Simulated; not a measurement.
# NGeH5, r2SCAN: a self-consistent calculation at fixed positions

Program: an electronic-structure code (development build), plane waves with its own PAW datasets. The system is an isolated atom, molecule or cluster in a periodic box.

## Input

Lengths are in Å, energies in eV and positions fractional. Keys for the starting density, mixing and convergence are left out.

```yaml
crystal:
  lattice:
    - [15.209679, 0.0, 0.0]
    - [0.0, 14.812163, 0.0]
    - [0.0, 0.0, 14.149927]
  atoms:
    - { symbol: "N", position: [0.429698765, 0.465679153, 0.531902833] }
    - { symbol: Ge, position: [0.538463863, 0.523708517, 0.516841829] }
    - { symbol: H, position: [0.438795373, 0.397623134, 0.511809563] }
    - { symbol: H, position: [0.387230957, 0.491550789, 0.480542467] }
    - { symbol: H, position: [0.546922318, 0.602376866, 0.583767566] }
    - { symbol: H, position: [0.545575186, 0.556641669, 0.416232434] }
    - { symbol: H, position: [0.612769043, 0.455903692, 0.534301166] }
kpoints:
  mp_grid: { grid: [1, 1, 1], shift: [0.0, 0.0, 0.0] }
magnetization:
  spin_polarized: false
scf:
  occupations: { method: fixed }
  lower_state_search: "off"
hamiltonian:
  pseudopotentials: { kind: paw }
  xc: r2scan
basis:
  ecutwfc: 500
```

## Result

- Free energy: -4767.4514 eV per cell, -681.0645 eV per atom (its zero depends on the PAW datasets)
- Valence electrons: 24
- k-points at the start of the run: 1
- Spin: not polarised

Electrons near each atom are the smooth valence density's integral over a sphere (radii in Å: N 1.02, Ge 1.40, H 0.66). The spheres may overlap, only waves up to 11 Å⁻¹ are summed, and the values aren't ionic charges.

| Atom | Electrons |
|---|---|
| N 1 | 5.25 |
| Ge 2 | 13.75 |
| H 3 | 0.90 |
| H 4 | 0.92 |
| H 5 | 0.71 |
| H 6 | 0.72 |
| H 7 | 0.70 |

Long-wave Fourier components of the smooth valence density, as its integral over the cell times exp(-iG·r), in electrons:

| h k l | d, Å | Re | Im |
|---|---|---|---|
| 1 0 0 | 15.210 | -22.1 | 1.37 |
| 0 1 0 | 14.812 | -22.8 | 1.02 |
| 0 0 1 | 14.150 | -23.0 | 2.69 |
| 1 1 0 | 10.611 | 19.7 | -2.45 |
| 1 -1 0 | 10.611 | 22.3 | -0.18 |
| 1 0 1 | 10.360 | 21.1 | -3.74 |
| 1 0 -1 | 10.360 | 21.2 | 1.15 |
| 0 1 1 | 10.232 | 21.9 | -3.40 |
| 0 1 -1 | 10.232 | 21.9 | 1.61 |
| 1 1 1 | 8.489 | -18.9 | 4.39 |
| 1 1 -1 | 8.489 | -19.0 | 0.14 |
| 1 -1 1 | 8.489 | -21.4 | 2.69 |
| 1 -1 -1 | 8.489 | -21.3 | -2.20 |
| 2 0 0 | 7.605 | 17.0 | -2.79 |

This state isn't known to be the ground state.
